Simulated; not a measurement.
# Rh12P4, PBE +U: a self-consistent calculation at fixed positions

Program: an electronic-structure code (development build), plane waves with its own PAW datasets. The cell is a slab in vacuum. It was generated, and needn't be a real material.

## Input

Lengths are in Å, energies in eV and positions fractional. Keys for the starting density, mixing and convergence are left out.

```yaml
crystal:
  lattice:
    - [5.063362, 0.0, 0.0]
    - [0.166772, 7.849087, 0.0]
    - [0.0, 0.0, 19.91935951]
  atoms:
    - { symbol: Rh, position: [0.526282, 0.873296, 0.47848943], spin: 1.0 }
    - { symbol: Rh, position: [0.968537, 0.371703, 0.47867092], spin: 1.0 }
    - { symbol: Rh, position: [0.014752, 0.944972, 0.51883333], spin: 1.0 }
    - { symbol: Rh, position: [0.467852, 0.44688, 0.51996825], spin: 1.0 }
    - { symbol: Rh, position: [0.310962, 0.727975, 0.57243478], spin: 1.0 }
    - { symbol: Rh, position: [0.179766, 0.645562, 0.45889949], spin: 1.0 }
    - { symbol: Rh, position: [0.81428, 0.098442, 0.42672055], spin: 1.0 }
    - { symbol: Rh, position: [0.681263, 0.168544, 0.53925494], spin: 1.0 }
    - { symbol: Rh, position: [0.687143, 0.590139, 0.42763109], spin: 1.0 }
    - { symbol: Rh, position: [0.811346, 0.670174, 0.54144513], spin: 1.0 }
    - { symbol: Rh, position: [0.178142, 0.229485, 0.57327945], spin: 1.0 }
    - { symbol: Rh, position: [0.313628, 0.144384, 0.45686935], spin: 1.0 }
    - { symbol: P, position: [0.376289, 0.003884, 0.55238688] }
    - { symbol: P, position: [0.120747, 0.505674, 0.55331197] }
    - { symbol: P, position: [0.872668, 0.810808, 0.44330166] }
    - { symbol: P, position: [0.613796, 0.310421, 0.44412796] }
kpoints:
  mp_grid: { grid: [4, 3, 1], shift: [0.5, 0.0, 0.0] }
magnetization:
  spin_polarized: true
scf:
  occupations: { method: fermi_dirac, width: 0.0738 }
hamiltonian:
  pseudopotentials: { kind: paw }
  xc: pbe
  hubbard:
    sites: [{ species: Rh, l: d, u_eff: 1.27 }]
    projectors: all-electron-ortho-atomic
efield:
  axis: 3
  dipole_correction: true
basis:
  ecutwfc: 420
```

## Result

- Free energy: -79822.7612 eV per cell, -4988.9226 eV per atom (its zero depends on the PAW datasets)
- Energy extrapolated to zero smearing: -79822.6379 eV per cell
- Valence electrons: 224
- k-points at the start of the run: 6
- Spin: collinear

Electrons near each atom are the smooth valence density's integral over a sphere (radii in Å: Rh 1.40, P 1.39). The spheres may overlap, only waves up to 11 Å⁻¹ are summed, and the values aren't ionic charges. The spin moments are the program's own, from other spheres that don't overlap.

| Atom | Electrons | Spin moment, μB |
|---|---|---|
| Rh 1 | 17.85 | 0.03 |
| Rh 2 | 17.77 | 0.03 |
| Rh 3 | 17.72 | 0.03 |
| Rh 4 | 17.82 | 0.02 |
| Rh 5 | 17.12 | 0.15 |
| Rh 6 | 17.35 | 0.13 |
| Rh 7 | 17.24 | 0.15 |
| Rh 8 | 17.35 | 0.13 |
| Rh 9 | 17.19 | 0.13 |
| Rh 10 | 17.30 | 0.13 |
| Rh 11 | 17.06 | 0.13 |
| Rh 12 | 17.30 | 0.12 |
| P 13 | 7.85 | 0.00 |
| P 14 | 8.16 | 0.00 |
| P 15 | 8.02 | 0.00 |
| P 16 | 8.06 | 0.00 |

Long-wave Fourier components of the smooth valence density, as the integral over the cell of the density times exp(-iG·r), in electrons:

| h k l | d, Å | Re | Im |
|---|---|---|---|
| 0 0 1 | 19.919 | -210 | -0.97 |
| 0 0 2 | 9.960 | 173 | 1.71 |
| 0 1 0 | 7.849 | -0.32 | -0.44 |
| 0 1 1 | 7.303 | -0.29 | 0.03 |
| 0 1 -1 | 7.303 | 0.87 | 0.63 |
| 0 0 3 | 6.640 | -121 | -2.07 |
| 0 1 2 | 6.165 | 0.82 | 0.48 |
| 0 1 -2 | 6.165 | -1.22 | -0.54 |
| 0 1 3 | 5.069 | -1.18 | -0.92 |
| 0 1 -3 | 5.069 | 1.29 | 0.26 |
| 1 0 0 | 5.062 | 0.92 | 1.26 |
| 0 0 4 | 4.980 | 66.7 | 2.02 |
| 1 0 1 | 4.906 | 13.1 | -1.01 |
| 1 0 -1 | 4.906 | -14.7 | -1.49 |

This state isn't known to be the ground state.
